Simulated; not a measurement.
# B2P2, a composed functional: a self-consistent calculation at fixed positions

Program: an electronic-structure code (development build), plane waves with its own PAW datasets. The cell is disordered. It was generated, and needn't be a real material.

## Input

Lengths are in Å, energies in eV and positions fractional. Keys for the starting density, mixing and convergence are left out.

```yaml
crystal:
  lattice:
    - [3.799084, -0.184749, -0.010549]
    - [0.115636, 4.031265, 0.518917]
    - [-0.356391, 0.256593, 3.191747]
  atoms:
    - { symbol: B, position: [0.417647, 0.195089, 0.435164] }
    - { symbol: B, position: [0.250999, 0.673759, 0.049471] }
    - { symbol: P, position: [0.969009, 0.190083, 0.864173] }
    - { symbol: P, position: [0.78663, 0.748621, 0.445015] }
kpoints:
  mp_grid: { grid: [5, 5, 6], shift: [0.5, 0.5, 0.5] }
magnetization:
  spin_polarized: false
scf:
  occupations: { method: methfessel_paxton, width: 0.2414 }
  lower_state_search: "off"
hamiltonian:
  pseudopotentials: { kind: paw }
  xc:
    exchange: { pbe: { weight: 1.0, kappa: 0.629, mu: 0.1557 } }
    correlation: lda
basis:
  ecutwfc: 420
```

## Result

- Free energy: -1824.7167 eV per cell, -456.1792 eV per atom (its zero depends on the PAW datasets)
- Energy extrapolated to zero smearing: -1824.7159 eV per cell
- Valence electrons: 16
- k-points at the start of the run: 75
- Spin: not polarised

Electrons near each atom are the smooth valence density's integral over a sphere (radii in Å: B 1.15, P 1.39). The spheres may overlap, only waves up to 11 Å⁻¹ are summed, and the values aren't ionic charges.

| Atom | Electrons |
|---|---|
| B 1 | 2.46 |
| B 2 | 2.48 |
| P 3 | 4.68 |
| P 4 | 4.61 |

Long-wave Fourier components of the smooth valence density, as its integral over the cell times exp(-iG·r), in electrons:

| h k l | d, Å | Re | Im |
|---|---|---|---|
| 0 1 0 | 3.982 | 0.75 | 0.09 |
| 1 0 0 | 3.777 | 1.55 | 0.33 |
| 0 0 1 | 3.134 | -0.47 | -0.19 |
| 0 1 1 | 2.746 | 0.89 | 0.14 |
| 1 1 0 | 2.746 | -0.50 | 0.37 |
| 1 -1 0 | 2.736 | 0.82 | 0.49 |
| 1 0 -1 | 2.562 | 1.51 | -2.46 |
| 1 -1 -1 | 2.333 | -0.56 | 1.71 |
| 1 0 1 | 2.286 | 0.64 | -0.19 |
| 0 1 -1 | 2.252 | -0.99 | -0.13 |
| 1 1 1 | 2.124 | 2.08 | -0.08 |
| 1 1 -1 | 2.011 | 0.70 | -0.59 |
| 0 2 0 | 1.991 | -1.08 | -0.82 |
| 2 0 0 | 1.889 | -0.14 | 0.41 |

This state isn't known to be the ground state.
